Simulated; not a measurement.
# PClBa2, r2SCAN: a self-consistent calculation at fixed positions

Program: an electronic-structure code (development build), plane waves with its own PAW datasets. The cell matches entry 1541841 of the Crystallography Open Database, at 0.991 times its volume per atom.

## Input

Lengths are in Å, energies in eV and positions fractional. Keys for the starting density, mixing and convergence are left out.

```yaml
crystal:
  lattice:
    - [2.30832214, 1.33270588, 7.54653363]
    - [-2.30832214, 1.33270588, 7.54653363]
    - [0.0, -2.66542172, 7.54653363]
  atoms:
    - { symbol: P, position: [0.5, 0.5, 0.5] }
    - { symbol: Cl, position: [0.0, 0.0, 0.0] }
    - { symbol: Ba, position: [0.245, 0.245, 0.245] }
    - { symbol: Ba, position: [0.755, 0.755, 0.755] }
kpoints:
  mp_grid: { grid: [5, 5, 5], shift: [0.0, 0.0, 0.0] }
magnetization:
  spin_polarized: false
scf:
  occupations: { method: fermi_dirac, width: 0.0186 }
  lower_state_search: "off"
hamiltonian:
  pseudopotentials: { kind: paw }
  xc: r2scan
basis:
  ecutwfc: 500
```

## Result

- Free energy: -13779.4259 eV per cell, -3444.8565 eV per atom (its zero depends on the PAW datasets)
- Energy extrapolated to zero smearing: -13779.4259 eV per cell
- Valence electrons: 32
- k-points at the start of the run: 19
- Spin: not polarised

Electrons near each atom are the smooth valence density's integral over a sphere (radii in Å: P 1.39, Cl 1.28, Ba 1.40). The spheres may overlap, only waves up to 11 Å⁻¹ are summed, and the values aren't ionic charges.

| Atom | Electrons |
|---|---|
| P 1 | 4.44 |
| Cl 2 | 6.24 |
| Ba 3 | 7.36 |
| Ba 4 | 7.36 |

Long-wave Fourier components of the smooth valence density, as its integral over the cell times exp(-iG·r), in electrons:

| h k l | d, Å | Re | Im |
|---|---|---|---|
| 1 1 1 | 7.546 | 0.10 | 0.00 |
| 0 0 1 | 3.937 | 2.08 | 0.00 |
| 0 1 0 | 3.937 | 2.08 | 0.00 |
| 1 0 0 | 3.937 | 2.08 | 0.00 |
| 2 2 2 | 3.773 | -2.12 | 0.00 |
| 1 1 0 | 3.770 | -2.19 | 0.00 |
| 1 0 1 | 3.770 | -2.19 | 0.00 |
| 0 1 1 | 3.770 | -2.19 | 0.00 |
| 1 1 2 | 3.266 | 14.1 | 0.00 |
| 2 1 1 | 3.266 | 14.1 | 0.00 |
| 1 2 1 | 3.266 | 14.1 | 0.00 |
| 1 2 2 | 2.997 | 2.76 | 0.00 |
| 2 1 2 | 2.997 | 2.76 | 0.00 |
| 2 2 1 | 2.997 | 2.76 | 0.00 |

This state isn't known to be the ground state.
